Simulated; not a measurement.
# Cd10Ti4, r2SCAN: a self-consistent calculation at fixed positions

Program: an electronic-structure code (development build), plane waves with its own PAW datasets. The cell is a known structure type with other elements put in, then strained and with its atoms displaced. It was generated, and needn't be a real material.

## Input

Lengths are in Å, energies in eV and positions fractional. Keys for the starting density, mixing and convergence are left out.

```yaml
crystal:
  lattice:
    - [10.064582, -0.020396, 0.002465]
    - [-0.020396, 9.472611, -0.052311]
    - [0.000739, -0.015676, 2.935962]
  atoms:
    - { symbol: Cd, position: [0.008674, 0.49563, 0.014208] }
    - { symbol: Cd, position: [0.50219, 0.990497, 0.967613] }
    - { symbol: Ti, position: [0.185473, 0.685326, 0.506724] }
    - { symbol: Ti, position: [0.310134, 0.177962, 0.500077] }
    - { symbol: Ti, position: [0.825531, 0.318585, 0.536662] }
    - { symbol: Ti, position: [0.679644, 0.814109, 0.519849] }
    - { symbol: Cd, position: [0.068701, 0.216736, 0.045402] }
    - { symbol: Cd, position: [0.791322, 0.065265, 0.978332] }
    - { symbol: Cd, position: [0.933884, 0.791071, 0.016425] }
    - { symbol: Cd, position: [0.206621, 0.937112, 0.975216] }
    - { symbol: Cd, position: [0.553408, 0.287528, 0.969943] }
    - { symbol: Cd, position: [0.287165, 0.430355, 0.027432] }
    - { symbol: Cd, position: [0.438537, 0.706164, 0.985697] }
    - { symbol: Cd, position: [0.706038, 0.565924, 0.963707] }
kpoints:
  mp_grid: { grid: [2, 2, 6], shift: [0.5, 0.5, 0.0] }
magnetization:
  spin_polarized: false
scf:
  occupations: { method: methfessel_paxton, width: 0.0618 }
  lower_state_search: "off"
hamiltonian:
  pseudopotentials: { kind: paw }
  xc: r2scan
basis:
  ecutwfc: 500
```

## Result

- Free energy: -92697.4200 eV per cell, -6621.2443 eV per atom (its zero depends on the PAW datasets)
- Energy extrapolated to zero smearing: -92697.4200 eV per cell
- Valence electrons: 248
- k-points at the start of the run: 12
- Spin: not polarised

Electrons near each atom are the smooth valence density's integral over a sphere (radii in Å: Cd 1.40, Ti 1.40). The spheres may overlap, only waves up to 11 Å⁻¹ are summed, and the values aren't ionic charges.

| Atom | Electrons |
|---|---|
| Cd 1 | 18.99 |
| Cd 2 | 18.96 |
| Ti 3 | 10.76 |
| Ti 4 | 10.79 |
| Ti 5 | 10.74 |
| Ti 6 | 10.80 |
| Cd 7 | 18.93 |
| Cd 8 | 18.90 |
| Cd 9 | 18.85 |
| Cd 10 | 18.94 |
| Cd 11 | 18.82 |
| Cd 12 | 18.94 |
| Cd 13 | 18.89 |
| Cd 14 | 18.92 |

Long-wave Fourier components of the smooth valence density, as its integral over the cell times exp(-iG·r), in electrons:

| h k l | d, Å | Re | Im |
|---|---|---|---|
| 1 0 0 | 10.065 | 0.11 | -2.74 |
| 0 1 0 | 9.472 | -0.30 | -0.11 |
| 1 -1 0 | 6.912 | -7.01 | 3.94 |
| 1 1 0 | 6.883 | -13.3 | -1.28 |
| 2 0 0 | 5.032 | -2.74 | -3.06 |
| 0 2 0 | 4.736 | -5.77 | 3.07 |
| 2 -1 0 | 4.452 | 4.77 | 1.21 |
| 2 1 0 | 4.436 | -7.83 | 1.56 |
| 1 -2 0 | 4.292 | -9.36 | -1.58 |
| 1 2 0 | 4.278 | 9.87 | 2.47 |
| 2 -2 0 | 3.456 | -27.1 | -6.78 |
| 2 2 0 | 3.442 | -28.3 | 1.70 |
| 3 0 0 | 3.355 | -6.26 | 0.94 |
| 3 -1 0 | 3.167 | -46.3 | 0.51 |

This state isn't known to be the ground state.
